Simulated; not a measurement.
# AgPr, a composed functional: a self-consistent calculation at fixed positions

Program: an electronic-structure code (development build), plane waves with its own PAW datasets. The cell is a known structure type with other elements put in, at an estimated volume. It was generated, and needn't be a real material.

## Input

Lengths are in Å, energies in eV and positions fractional. Keys for the starting density, mixing and convergence are left out.

```yaml
crystal:
  lattice:
    - [3.709221, 0.0, 0.0]
    - [0.0, 3.709221, 0.0]
    - [0.0, 0.0, 3.709221]
  atoms:
    - { symbol: Ag, position: [0.0, 0.0, 0.0] }
    - { symbol: Pr, position: [0.5, 0.5, 0.5] }
kpoints:
  mp_grid: { grid: [5, 5, 5], shift: [0.5, 0.5, 0.5] }
magnetization:
  spin_polarized: false
scf:
  occupations: { method: fermi_dirac, width: 0.1214 }
  lower_state_search: standard
hamiltonian:
  pseudopotentials: { kind: paw }
  xc: { exchange: r2scan, correlation: pbesol }
basis:
  ecutwfc: 500
```

## Result

- Free energy: -14570.3634 eV per cell, -7285.1817 eV per atom (its zero depends on the PAW datasets)
- Energy extrapolated to zero smearing: -14570.1518 eV per cell
- Valence electrons: 32
- k-points at the start of the run: 63 (the crystal's symmetry wasn't imposed)
- Spin: not polarised

Electrons near each atom are the smooth valence density's integral over a sphere (radii in Å: Ag 1.40, Pr 1.40). The spheres may overlap, only waves up to 11 Å⁻¹ are summed, and the values aren't ionic charges.

| Atom | Electrons |
|---|---|
| Ag 1 | 18.17 |
| Pr 2 | 10.41 |

Long-wave Fourier components of the smooth valence density, as its integral over the cell times exp(-iG·r), in electrons:

| h k l | d, Å | Re | Im |
|---|---|---|---|
| 0 0 1 | 3.709 | 7.28 | 0.00 |
| 0 1 0 | 3.709 | 7.28 | 0.00 |
| 1 0 0 | 3.709 | 7.28 | 0.00 |
| 0 1 1 | 2.623 | 15.8 | 0.00 |
| 0 1 -1 | 2.623 | 15.8 | 0.00 |
| 1 0 1 | 2.623 | 15.8 | 0.00 |
| 1 0 -1 | 2.623 | 15.8 | 0.00 |
| 1 1 0 | 2.623 | 15.8 | 0.00 |
| 1 -1 0 | 2.623 | 15.8 | 0.00 |
| 1 1 1 | 2.142 | 5.97 | 0.00 |
| 1 1 -1 | 2.142 | 5.97 | 0.00 |
| 1 -1 1 | 2.142 | 5.97 | 0.00 |
| 1 -1 -1 | 2.142 | 5.97 | 0.00 |
| 0 0 2 | 1.855 | 9.31 | 0.00 |

This state isn't known to be the ground state.
